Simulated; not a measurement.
# F6RbI, Hartree-Fock: a self-consistent calculation at fixed positions

Program: an electronic-structure code (development build), plane waves with its own PAW datasets. The cell is a known structure type with other elements put in, then strained and with its atoms displaced. It was generated, and needn't be a real material.

## Input

Lengths are in Å, energies in eV and positions fractional. Keys for the starting density, mixing and convergence are left out.

```yaml
crystal:
  lattice:
    - [5.389876, -0.084639, -0.021326]
    - [-0.694335, 5.365106, -0.057938]
    - [-0.620519, -0.734046, 4.929334]
  atoms:
    - { symbol: F, position: [0.082438, 0.823564, 0.668853] }
    - { symbol: F, position: [0.722446, 0.071842, 0.80922] }
    - { symbol: F, position: [0.834618, 0.704282, 0.065407] }
    - { symbol: F, position: [0.960334, 0.200979, 0.324654] }
    - { symbol: F, position: [0.328711, 0.935806, 0.185675] }
    - { symbol: F, position: [0.193489, 0.301501, 0.903201] }
    - { symbol: Rb, position: [0.507693, 0.476768, 0.503235] }
    - { symbol: I, position: [0.976341, 0.004208, 0.007914] }
kpoints:
  mp_grid: { grid: [2, 2, 3], shift: [0, 0, 0] }
magnetization:
  spin_polarized: false
scf:
  occupations: { method: fermi_dirac }
hamiltonian:
  pseudopotentials: { kind: paw }
  xc: hf
basis:
  ecutwfc: 420
```

## Result

The hybrid ran on the mesh above. Its free energy and density were then corrected to a 4×4×4 mesh, by adding the change that a PBE run showed between the two meshes.

- Free energy: -15468.5435 eV per cell, -1933.5679 eV per atom (its zero depends on the PAW datasets)
- Valence electrons: 68
- k-points at the start of the run: 8
- Spin: not polarised

Electrons near each atom are the smooth valence density's integral over a sphere (radii in Å: F 0.96, Rb 1.40, I 1.40). The spheres may overlap, only waves up to 11 Å⁻¹ are summed, and the values aren't ionic charges.

| Atom | Electrons |
|---|---|
| F 1 | 6.83 |
| F 2 | 6.99 |
| F 3 | 6.95 |
| F 4 | 6.93 |
| F 5 | 6.83 |
| F 6 | 6.85 |
| Rb 7 | 7.43 |
| I 8 | 16.43 |

Long-wave Fourier components of the smooth valence density, as the integral over the cell of the density times exp(-iG·r), in electrons:

| h k l | d, Å | Re | Im |
|---|---|---|---|
| 0 1 0 | 5.285 | 19.7 | -1.83 |
| 1 0 0 | 5.276 | 19.9 | 0.35 |
| 0 0 1 | 4.918 | 16.6 | 0.54 |
| 1 -1 0 | 4.084 | 17.7 | 1.27 |
| 0 1 -1 | 3.928 | 15.4 | 1.52 |
| 1 0 -1 | 3.897 | 15.6 | 1.71 |
| 1 1 0 | 3.460 | 12.9 | 0.91 |
| 1 0 1 | 3.358 | 11.9 | 2.58 |
| 0 1 1 | 3.342 | 14.4 | 0.37 |
| 1 -1 1 | 3.156 | 8.65 | 3.36 |
| 1 1 -1 | 3.145 | 9.17 | 0.31 |
| 1 -1 -1 | 3.128 | 10.9 | 1.14 |
| 0 2 0 | 2.642 | 3.06 | 1.70 |
| 2 0 0 | 2.638 | 4.89 | 3.91 |

This state isn't known to be the ground state.
